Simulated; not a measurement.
# Ba2S6Ta2, r2SCAN: a self-consistent calculation at fixed positions

Program: an electronic-structure code (development build), plane waves with its own PAW datasets. The cell is strained, with displaced atoms. It was generated, and needn't be a real material.

## Input

Lengths are in Å, energies in eV and positions fractional. Keys for the starting density, mixing and convergence are left out.

```yaml
crystal:
  lattice:
    - [6.968481, 0.004006, -0.164518]
    - [-3.480771, 5.858625, 0.120089]
    - [-0.138035, 0.036651, 5.778251]
  atoms:
    - { symbol: Ba, position: [0.330041, 0.687211, 0.757024] }
    - { symbol: Ba, position: [0.688254, 0.374376, 0.267729] }
    - { symbol: S, position: [0.180618, 0.342968, 0.246779] }
    - { symbol: S, position: [0.830696, 0.148715, 0.755457] }
    - { symbol: S, position: [0.626465, 0.832584, 0.274423] }
    - { symbol: S, position: [0.816945, 0.684765, 0.739765] }
    - { symbol: S, position: [0.156336, 0.832456, 0.279288] }
    - { symbol: S, position: [0.281833, 0.151827, 0.718318] }
    - { symbol: Ta, position: [0.981055, 0.992599, 0.011247] }
    - { symbol: Ta, position: [0.977582, 0.999415, 0.525119] }
kpoints:
  mp_grid: { grid: [3, 3, 3], shift: [0.5, 0.0, 0.5] }
magnetization:
  spin_polarized: false
scf:
  occupations: { method: fermi_dirac }
  lower_state_search: "off"
hamiltonian:
  pseudopotentials: { kind: paw }
  xc: r2scan
basis:
  ecutwfc: 500
```

## Result

- Free energy: -37267.5215 eV per cell, -3726.7521 eV per atom (its zero depends on the PAW datasets)
- Energy extrapolated to zero smearing: -37267.4597 eV per cell
- Valence electrons: 82
- k-points at the start of the run: 14
- Spin: not polarised

Electrons near each atom are the smooth valence density's integral over a sphere (radii in Å: Ba 1.40, S 1.32, Ta 1.40). The spheres may overlap, only waves up to 11 Å⁻¹ are summed, and the values aren't ionic charges.

| Atom | Electrons |
|---|---|
| Ba 1 | 7.29 |
| Ba 2 | 7.29 |
| S 3 | 5.44 |
| S 4 | 5.71 |
| S 5 | 5.41 |
| S 6 | 5.70 |
| S 7 | 5.47 |
| S 8 | 5.76 |
| Ta 9 | 11.39 |
| Ta 10 | 11.91 |

Long-wave Fourier components of the smooth valence density, as its integral over the cell times exp(-iG·r), in electrons:

| h k l | d, Å | Re | Im |
|---|---|---|---|
| 1 0 0 | 5.990 | 19.8 | 1.99 |
| 1 -1 0 | 5.982 | 20.3 | 3.09 |
| 0 1 0 | 5.860 | 19.3 | 3.08 |
| 0 0 1 | 5.773 | -3.05 | 0.87 |
| 1 -1 -1 | 4.256 | 3.05 | -0.59 |
| 1 0 -1 | 4.230 | -1.73 | -2.11 |
| 0 1 1 | 4.139 | -2.95 | 3.93 |
| 1 0 1 | 4.087 | 2.37 | 1.68 |
| 0 1 -1 | 4.087 | 1.70 | -3.75 |
| 1 -1 1 | 4.059 | -3.58 | 3.04 |
| 2 -1 0 | 3.481 | 17.4 | 1.35 |
| 1 1 0 | 3.409 | 16.6 | -0.72 |
| 1 -2 0 | 3.405 | 16.4 | 4.48 |
| 2 -1 -1 | 3.046 | 3.51 | -0.56 |

This state isn't known to be the ground state.
